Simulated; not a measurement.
# Cs2TiKF5P, a composed functional: a self-consistent calculation at fixed positions

Program: an electronic-structure code (development build), plane waves with its own PAW datasets. The cell is a crystal's, with a point defect. It was generated, and needn't be a real material.

## Input

Lengths are in Å, energies in eV and positions fractional. Keys for the starting density, mixing and convergence are left out.

```yaml
crystal:
  lattice:
    - [0.124547, 4.87666, 4.585702]
    - [4.479101, 0.142234, 4.568015]
    - [4.53374, 4.913613, 0.087594]
  atoms:
    - { symbol: Cs, position: [0.286184, 0.279958, 0.214097] }
    - { symbol: Cs, position: [0.764762, 0.727274, 0.773373] }
    - { symbol: Ti, position: [0.007664, 0.979886, 0.035694] }
    - { symbol: K, position: [0.552299, 0.442899, 0.502666] }
    - { symbol: F, position: [0.7496, 0.250718, 0.220341] }
    - { symbol: P, position: [0.208882, 0.743858, 0.25701] }
    - { symbol: F, position: [0.210696, 0.798678, 0.781806] }
    - { symbol: F, position: [0.747089, 0.219294, 0.774197] }
    - { symbol: F, position: [0.215236, 0.24426, 0.759109] }
    - { symbol: F, position: [0.770721, 0.783176, 0.279971] }
kpoints:
  mp_grid: { grid: [4, 4, 4], shift: [0.5, 0.0, 0.5] }
magnetization:
  spin_polarized: false
scf:
  occupations: { method: fermi_dirac }
  lower_state_search: "off"
hamiltonian:
  pseudopotentials: { kind: paw }
  xc:
    exchange: { pbe: { weight: 1.0, kappa: 1.196, mu: 0.1761 } }
    correlation: { pbe: { weight: 1.0, beta: 0.0446 } }
basis:
  ecutwfc: 420
```

## Result

- Free energy: -20107.5428 eV per cell, -2010.7543 eV per atom (its zero depends on the PAW datasets)
- Energy extrapolated to zero smearing: -20107.4836 eV per cell
- Valence electrons: 79
- k-points at the start of the run: 32
- Spin: not polarised

Electrons near each atom are the smooth valence density's integral over a sphere (radii in Å: Cs 1.40, Ti 1.40, K 1.40, F 0.96, P 1.39). The spheres may overlap, only waves up to 11 Å⁻¹ are summed, and the values aren't ionic charges.

| Atom | Electrons |
|---|---|
| Cs 1 | 6.73 |
| Cs 2 | 6.72 |
| Ti 3 | 11.47 |
| K 4 | 8.08 |
| F 5 | 6.72 |
| P 6 | 4.76 |
| F 7 | 6.69 |
| F 8 | 6.69 |
| F 9 | 6.67 |
| F 10 | 6.70 |

Long-wave Fourier components of the smooth valence density, as its integral over the cell times exp(-iG·r), in electrons:

| h k l | d, Å | Re | Im |
|---|---|---|---|
| 1 1 1 | 5.437 | 11.1 | 0.45 |
| 0 0 1 | 5.301 | 7.04 | 1.02 |
| 1 0 0 | 5.244 | 6.76 | 5.24 |
| 0 1 0 | 5.224 | 5.61 | -4.53 |
| 1 0 1 | 4.820 | 19.8 | -2.93 |
| 1 1 0 | 4.532 | 15.7 | 5.23 |
| 0 1 1 | 4.441 | 15.0 | 0.76 |
| 2 1 1 | 3.339 | 13.6 | -4.84 |
| 1 1 2 | 3.331 | 11.4 | -6.15 |
| 0 1 -1 | 3.266 | 11.1 | 0.10 |
| 1 -1 0 | 3.205 | 11.3 | -6.77 |
| 1 2 1 | 3.196 | 6.54 | 7.31 |
| 1 0 -1 | 3.149 | 4.55 | -3.29 |
| 2 1 2 | 2.922 | 9.93 | -6.70 |

This state isn't known to be the ground state.
